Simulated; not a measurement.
# Pb4O2F2Br2, a composed functional: a self-consistent calculation at fixed positions

Program: an electronic-structure code (development build), plane waves with its own PAW datasets. The cell is a known structure type with other elements put in, at an estimated volume, with no exact symmetry. It was generated, and needn't be a real material.

## Input

Lengths are in Å, energies in eV and positions fractional. Keys for the starting density, mixing and convergence are left out.

```yaml
crystal:
  lattice:
    - [-5.83679894, 0.08380268, -0.02791245]
    - [0.08380268, -5.74217481, -0.01757212]
    - [-0.01130556, 2.89034942, 6.34700223]
  atoms:
    - { symbol: Pb, position: [0.80279, 0.888961, 0.234771] }
    - { symbol: Pb, position: [0.180216, 0.336862, 0.284102] }
    - { symbol: Pb, position: [0.771535, 0.614802, 0.699992] }
    - { symbol: Pb, position: [0.238123, 0.093439, 0.707103] }
    - { symbol: O, position: [0.975073, 0.279045, 0.511888] }
    - { symbol: O, position: [0.006427, 0.769701, 0.492188] }
    - { symbol: F, position: [0.497709, 0.274382, 0.482011] }
    - { symbol: F, position: [0.476537, 0.741855, 0.540363] }
    - { symbol: Br, position: [0.767538, 0.244653, 0.97239] }
    - { symbol: Br, position: [0.222867, 0.710424, 0.032948] }
kpoints:
  mp_grid: { grid: [3, 4, 3], shift: [0.0, 0.5, 0.5] }
magnetization:
  spin_polarized: false
scf:
  occupations: { method: fermi_dirac }
  lower_state_search: "off"
hamiltonian:
  pseudopotentials: { kind: paw }
  xc: { exchange: rpbe, correlation: lda }
basis:
  ecutwfc: 420
```

## Result

- Free energy: -56530.1546 eV per cell, -5653.0155 eV per atom (its zero depends on the PAW datasets)
- Energy extrapolated to zero smearing: -56530.1546 eV per cell
- Valence electrons: 96
- k-points at the start of the run: 18
- Spin: not polarised

Electrons near each atom are the smooth valence density's integral over a sphere (radii in Å: Pb 1.40, O 0.95, F 0.96, Br 1.40). The spheres may overlap, only waves up to 11 Å⁻¹ are summed, and the values aren't ionic charges.

| Atom | Electrons |
|---|---|
| Pb 1 | 11.84 |
| Pb 2 | 11.98 |
| Pb 3 | 11.94 |
| Pb 4 | 11.86 |
| O 5 | 5.71 |
| O 6 | 5.63 |
| F 7 | 6.71 |
| F 8 | 6.72 |
| Br 9 | 6.17 |
| Br 10 | 6.18 |

Long-wave Fourier components of the smooth valence density, as its integral over the cell times exp(-iG·r), in electrons:

| h k l | d, Å | Re | Im |
|---|---|---|---|
| 0 0 1 | 6.338 | -21.3 | 0.23 |
| 1 0 0 | 5.835 | 10.5 | 0.03 |
| 0 1 -1 | 5.242 | 5.54 | 3.40 |
| 0 1 0 | 5.217 | 0.76 | -1.19 |
| 1 0 -1 | 4.314 | 2.71 | 8.92 |
| 1 0 1 | 4.272 | 0.84 | -3.26 |
| 1 -1 0 | 3.949 | 14.8 | -1.77 |
| 1 -1 1 | 3.943 | 13.1 | 1.66 |
| 1 1 -1 | 3.856 | -16.3 | 4.43 |
| 1 1 0 | 3.832 | -13.3 | -3.00 |
| 0 1 -2 | 3.413 | -15.7 | 2.54 |
| 0 1 1 | 3.393 | -0.35 | 0.15 |
| 0 0 2 | 3.169 | -2.24 | -8.84 |
| 1 -1 -1 | 2.965 | -26.1 | 5.61 |

This state isn't known to be the ground state.
